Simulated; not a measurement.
# Ge6La2Co2, PBE: a self-consistent calculation at fixed positions

Program: an electronic-structure code (development build), plane waves with its own PAW datasets. The cell is strained, with displaced atoms. It was generated, and needn't be a real material.

## Input

Lengths are in Å, energies in eV and positions fractional. Keys for the starting density, mixing and convergence are left out.

```yaml
crystal:
  lattice:
    - [-2.284972, 6.376593, 4.72015]
    - [4.421442, -0.011772, -0.049892]
    - [2.261429, 2.360451, -5.041181]
  atoms:
    - { symbol: Ge, position: [0.391054, 0.78212, 0.844765] }
    - { symbol: Ge, position: [0.884823, 0.762075, 0.345917] }
    - { symbol: La, position: [0.164639, 0.348365, 0.487238] }
    - { symbol: La, position: [0.669969, 0.338538, 0.002353] }
    - { symbol: Ge, position: [0.300508, 0.101347, 0.100776] }
    - { symbol: Ge, position: [0.802928, 0.099441, 0.601067] }
    - { symbol: Ge, position: [0.051629, 0.608982, 0.848656] }
    - { symbol: Ge, position: [0.548916, 0.596188, 0.349909] }
    - { symbol: Co, position: [0.002156, 0.998311, 0.992858] }
    - { symbol: Co, position: [0.500596, 0.998618, 0.504857] }
kpoints:
  mp_grid: { grid: [3, 5, 4], shift: [0.5, 0.0, 0.0] }
magnetization:
  spin_polarized: false
scf:
  occupations: { method: gaussian, width: 0.1801 }
  lower_state_search: "off"
hamiltonian:
  pseudopotentials: { kind: paw }
  xc: pbe
basis:
  ecutwfc: 420
```

## Result

- Free energy: -48528.2084 eV per cell, -4852.8208 eV per atom (its zero depends on the PAW datasets)
- Energy extrapolated to zero smearing: -48528.1808 eV per cell
- Valence electrons: 140
- k-points at the start of the run: 31
- Spin: not polarised

Electrons near each atom are the smooth valence density's integral over a sphere (radii in Å: Ge 1.40, La 1.40, Co 1.39). The spheres may overlap, only waves up to 11 Å⁻¹ are summed, and the values aren't ionic charges.

| Atom | Electrons |
|---|---|
| Ge 1 | 13.08 |
| Ge 2 | 13.06 |
| La 3 | 8.28 |
| La 4 | 8.30 |
| Ge 5 | 13.01 |
| Ge 6 | 13.04 |
| Ge 7 | 13.01 |
| Ge 8 | 13.00 |
| Co 9 | 16.94 |
| Co 10 | 16.98 |

Long-wave Fourier components of the smooth valence density, as the integral over the cell of the density times exp(-iG·r), in electrons:

| h k l | d, Å | Re | Im |
|---|---|---|---|
| 1 0 0 | 7.764 | 0.06 | 0.11 |
| 0 0 1 | 5.441 | -0.12 | 0.55 |
| 1 0 -1 | 4.925 | 14.8 | -26.8 |
| 1 0 1 | 4.100 | 24.5 | -11.6 |
| 1 -1 -1 | 4.068 | 25.7 | 10.5 |
| 0 1 0 | 3.999 | 25.3 | 12.6 |
| 0 1 1 | 3.897 | 0.36 | 2.89 |
| 1 -1 0 | 3.886 | -0.63 | -1.21 |
| 2 0 0 | 3.882 | 26.4 | 11.6 |
| 2 0 -1 | 3.495 | 0.02 | -2.49 |
| 2 -1 -1 | 3.368 | 0.24 | -1.81 |
| 1 1 0 | 3.296 | -0.58 | -0.32 |
| 2 -1 0 | 3.114 | 14.4 | -0.57 |
| 1 1 1 | 3.094 | 14.3 | -0.10 |

This state isn't known to be the ground state. Spin polarisation was switched off, and a magnetic state may lie much lower.
